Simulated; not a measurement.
# Rh2Bi2, HSE06: a self-consistent calculation at fixed positions

Program: an electronic-structure code (development build), plane waves with its own PAW datasets. The cell matches entry 9008914 of the Crystallography Open Database, at 1.027 times its volume per atom.

## Input

Lengths are in Å, energies in eV and positions fractional. Keys for the starting density, mixing and convergence are left out.

```yaml
crystal:
  lattice:
    - [4.130837, 0.0, 0.0]
    - [-2.065418, 3.577412, 0.0]
    - [0.0, 0.0, 5.713954]
  atoms:
    - { symbol: Rh, position: [0.0, 0.0, 0.0] }
    - { symbol: Rh, position: [0.0, 0.0, 0.5] }
    - { symbol: Bi, position: [0.33333, 0.66667, 0.25] }
    - { symbol: Bi, position: [0.66666, 0.33333, 0.75] }
kpoints:
  mp_grid: { grid: [3, 3, 2], shift: [0, 0, 0] }
magnetization:
  spin_polarized: false
scf:
  occupations: { method: fermi_dirac, width: 0.0977 }
hamiltonian:
  pseudopotentials: { kind: paw }
  xc: hse06
basis:
  ecutwfc: 420
```

## Result

The hybrid ran on the mesh above. Its free energy and density were then corrected to a 5×5×3 mesh, by adding the change that a PBE run showed between the two meshes.

- Free energy: -37611.5324 eV per cell, -9402.8831 eV per atom (its zero depends on the PAW datasets)
- Valence electrons: 64
- k-points at the start of the run: 6
- Spin: not polarised

Electrons near each atom are the smooth valence density's integral over a sphere (radii in Å: Rh 1.40, Bi 1.40). The spheres may overlap, only waves up to 11 Å⁻¹ are summed, and the values aren't ionic charges.

| Atom | Electrons |
|---|---|
| Rh 1 | 16.39 |
| Rh 2 | 16.39 |
| Bi 3 | 12.90 |
| Bi 4 | 12.90 |

Long-wave Fourier components of the smooth valence density, as its integral over the cell times exp(-iG·r), in electrons:

| h k l | d, Å | Re | Im |
|---|---|---|---|
| 0 1 0 | 3.577 | 15.2 | 0.00 |
| 1 0 0 | 3.577 | 15.2 | 0.00 |
| 1 -1 0 | 3.577 | 15.2 | 0.00 |
| 0 1 1 | 3.032 | 13.7 | 0.00 |
| 0 1 -1 | 3.032 | -13.7 | 0.00 |
| 1 0 1 | 3.032 | -13.7 | 0.00 |
| 1 0 -1 | 3.032 | 13.7 | 0.00 |
| 1 -1 1 | 3.032 | 13.7 | 0.00 |
| 1 -1 -1 | 3.032 | -13.7 | 0.00 |
| 0 0 2 | 2.857 | 5.75 | 0.00 |
| 0 1 2 | 2.232 | 21.0 | 0.00 |
| 0 1 -2 | 2.232 | 21.0 | 0.00 |
| 1 0 2 | 2.232 | 21.0 | 0.00 |
| 1 0 -2 | 2.232 | 21.0 | 0.00 |

This state isn't known to be the ground state.
